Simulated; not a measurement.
# CoN, r2SCAN +U: a self-consistent calculation at fixed positions

Program: an electronic-structure code (development build), plane waves with its own PAW datasets. The cell is a known structure type with other elements put in, at an estimated volume. It was generated, and needn't be a real material.

## Input

Lengths are in Å, energies in eV and positions fractional. Keys for the starting density, mixing and convergence are left out.

```yaml
crystal:
  lattice:
    - [0.0, 2.07015047, 2.07015047]
    - [2.07015047, 0.0, 2.07015047]
    - [2.07015047, 2.07015047, 0.0]
  atoms:
    - { symbol: Co, position: [0.0, 0.0, 0.0], spin: 4.0 }
    - { symbol: "N", position: [0.5, 0.5, 0.5] }
kpoints:
  mp_grid: { grid: [7, 7, 7], shift: [0.0, 0.0, 0.0] }
magnetization:
  spin_polarized: true
scf:
  occupations: { method: fermi_dirac, width: 0.0708 }
hamiltonian:
  pseudopotentials: { kind: paw }
  xc: r2scan
  hubbard:
    projectors: all-electron-ortho-atomic
    sites: [{ species: Co, l: d, u_eff: 2.88 }]
basis:
  ecutwfc: 500
```

## Result

- Free energy: -5514.3111 eV per cell, -2757.1556 eV per atom (its zero depends on the PAW datasets)
- Energy extrapolated to zero smearing: -5514.3079 eV per cell
- Valence electrons: 22
- k-points at the start of the run: 172 (the crystal's symmetry wasn't imposed)
- Spin: collinear
- Total spin moment of the cell: about 2.0 μB

Electrons near each atom are the smooth valence density's integral over a sphere (radii in Å: Co 1.39, N 1.02). The spheres may overlap, only waves up to 11 Å⁻¹ are summed, and the values aren't ionic charges. The spin moments are the program's own, from other spheres that don't overlap.

| Atom | Electrons | Spin moment, μB |
|---|---|---|
| Co 1 | 17.01 | 2.19 |
| N 2 | 4.94 | -0.28 |

Eigenvalues of the Hubbard occupation matrices (spin up; spin down):

- Co 1 3d: 0.89 0.89 0.99 0.99 1.00; 0.08 0.22 0.22 0.99 0.99

Long-wave Fourier components of the smooth valence density, as its integral over the cell times exp(-iG·r), in electrons:

| h k l | d, Å | Re | Im |
|---|---|---|---|
| 0 0 1 | 2.390 | 8.20 | 0.00 |
| 0 1 0 | 2.390 | 8.25 | 0.00 |
| 1 0 0 | 2.390 | 8.20 | 0.00 |
| 1 1 1 | 2.390 | 8.20 | 0.00 |
| 0 1 1 | 2.070 | 12.0 | 0.00 |
| 1 0 1 | 2.070 | 12.0 | 0.00 |
| 1 1 0 | 2.070 | 12.0 | 0.00 |
| 0 1 -1 | 1.464 | 7.92 | 0.00 |
| 1 0 -1 | 1.464 | 7.76 | 0.00 |
| 1 1 2 | 1.464 | 7.76 | 0.00 |
| 1 2 1 | 1.464 | 7.92 | 0.00 |
| 1 -1 0 | 1.464 | 7.92 | 0.00 |
| 2 1 1 | 1.464 | 7.76 | 0.00 |
| 0 1 2 | 1.248 | 4.83 | 0.00 |

This state isn't known to be the ground state.
